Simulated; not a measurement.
# Te4K2Ni2, PBE: a self-consistent calculation at fixed positions

Program: an electronic-structure code (development build), plane waves with its own PAW datasets. The cell is a known structure type with other elements put in, at an estimated volume. It was generated, and needn't be a real material.

## Input

Lengths are in Å, energies in eV and positions fractional. Keys for the starting density, mixing and convergence are left out.

```yaml
crystal:
  lattice:
    - [4.753466, 0.0, 0.0]
    - [0.0, 4.753466, 0.0]
    - [0.0, 0.0, 9.542342]
  atoms:
    - { symbol: Te, position: [0.75, 0.25, 0.5] }
    - { symbol: Te, position: [0.25, 0.75, 0.5] }
    - { symbol: Te, position: [0.25, 0.25, 0.1528] }
    - { symbol: Te, position: [0.75, 0.75, 0.8472] }
    - { symbol: K, position: [0.25, 0.25, 0.8048] }
    - { symbol: K, position: [0.75, 0.75, 0.1952] }
    - { symbol: Ni, position: [0.25, 0.25, 0.4135] }
    - { symbol: Ni, position: [0.75, 0.75, 0.5865] }
kpoints:
  mp_grid: { grid: [4, 4, 2], shift: [0.5, 0.5, 0.5] }
magnetization:
  spin_polarized: false
scf:
  occupations: { method: fermi_dirac }
  lower_state_search: "off"
hamiltonian:
  pseudopotentials: { kind: paw }
  xc: pbe
basis:
  ecutwfc: 420
```

## Result

- Free energy: -42677.6599 eV per cell, -5334.7075 eV per atom (its zero depends on the PAW datasets)
- Energy extrapolated to zero smearing: -42677.5487 eV per cell
- Valence electrons: 118
- k-points at the start of the run: 3
- Spin: not polarised

Electrons near each atom are the smooth valence density's integral over a sphere (radii in Å: Te 1.40, K 1.40, Ni 1.38). The spheres may overlap, only waves up to 11 Å⁻¹ are summed, and the values aren't ionic charges.

| Atom | Electrons |
|---|---|
| Te 1 | 14.27 |
| Te 2 | 14.27 |
| Te 3 | 14.13 |
| Te 4 | 14.13 |
| K 5 | 7.88 |
| K 6 | 7.88 |
| Ni 7 | 17.91 |
| Ni 8 | 17.91 |

Long-wave Fourier components of the smooth valence density, as its integral over the cell times exp(-iG·r), in electrons:

| h k l | d, Å | Re | Im |
|---|---|---|---|
| 0 0 1 | 9.542 | -36.9 | 0.00 |
| 0 0 2 | 4.771 | 20.7 | 0.00 |
| 0 1 1 | 4.255 | -23.6 | 0.00 |
| 0 1 -1 | 4.255 | 23.6 | 0.00 |
| 1 0 1 | 4.255 | -23.6 | 0.00 |
| 1 0 -1 | 4.255 | 23.6 | 0.00 |
| 0 1 2 | 3.368 | 13.0 | 0.00 |
| 0 1 -2 | 3.368 | -13.0 | 0.00 |
| 1 0 2 | 3.368 | 13.0 | 0.00 |
| 1 0 -2 | 3.368 | -13.0 | 0.00 |
| 1 1 0 | 3.361 | -39.7 | 0.00 |
| 1 -1 0 | 3.361 | 39.7 | 0.00 |
| 0 0 3 | 3.181 | -46.2 | 0.00 |
| 1 1 1 | 3.170 | -10.5 | 0.00 |

This state isn't known to be the ground state.
